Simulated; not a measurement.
# Ag2Yb, PBE: a self-consistent calculation at fixed positions

Program: an electronic-structure code (development build), plane waves with its own PAW datasets. The cell is a known structure type with other elements put in, then strained and with its atoms displaced. It was generated, and needn't be a real material.

## Input

Lengths are in Å, energies in eV and positions fractional. Keys for the starting density, mixing and convergence are left out.

```yaml
crystal:
  lattice:
    - [3.7e-05, 3.225931, 3.22601]
    - [3.225988, 1.6e-05, 3.226031]
    - [3.226017, 3.225981, -1.3e-05]
  atoms:
    - { symbol: Ag, position: [0.207138, 0.264347, 0.233217] }
    - { symbol: Ag, position: [0.758345, 0.768691, 0.705719] }
    - { symbol: Yb, position: [0.977349, 0.963053, 0.016411] }
kpoints:
  mp_grid: { grid: [5, 5, 5], shift: [0.0, 0.0, 0.0] }
magnetization:
  spin_polarized: false
scf:
  occupations: { method: fermi_dirac }
  lower_state_search: "off"
hamiltonian:
  pseudopotentials: { kind: paw }
  xc: pbe
basis:
  ecutwfc: 420
```

## Result

- Free energy: -28974.9335 eV per cell, -9658.3112 eV per atom (its zero depends on the PAW datasets)
- Energy extrapolated to zero smearing: -28974.8677 eV per cell
- Valence electrons: 62
- k-points at the start of the run: 63
- Spin: not polarised

Electrons near each atom are the smooth valence density's integral over a sphere (radii in Å: Ag 1.40, Yb 1.40). The spheres may overlap, only waves up to 11 Å⁻¹ are summed, and the values aren't ionic charges.

| Atom | Electrons |
|---|---|
| Ag 1 | 18.18 |
| Ag 2 | 18.19 |
| Yb 3 | 22.28 |

Long-wave Fourier components of the smooth valence density, as its integral over the cell times exp(-iG·r), in electrons:

| h k l | d, Å | Re | Im |
|---|---|---|---|
| 0 0 1 | 3.725 | 15.8 | -2.36 |
| 1 1 1 | 3.725 | 15.1 | 4.41 |
| 0 1 0 | 3.725 | 18.2 | 4.17 |
| 1 0 0 | 3.725 | 22.7 | 3.10 |
| 1 1 0 | 3.226 | -10.2 | 6.17 |
| 0 1 1 | 3.226 | -9.35 | -0.12 |
| 1 0 1 | 3.226 | -8.13 | -7.17 |
| 1 2 1 | 2.281 | 31.3 | 8.34 |
| 0 1 -1 | 2.281 | 31.5 | -1.24 |
| 1 0 -1 | 2.281 | 32.1 | 1.71 |
| 1 1 2 | 2.281 | 31.5 | 9.69 |
| 2 1 1 | 2.281 | 30.6 | 11.2 |
| 1 -1 0 | 2.281 | 32.5 | 2.87 |
| 1 1 -1 | 1.945 | 14.3 | 4.55 |

This state isn't known to be the ground state.
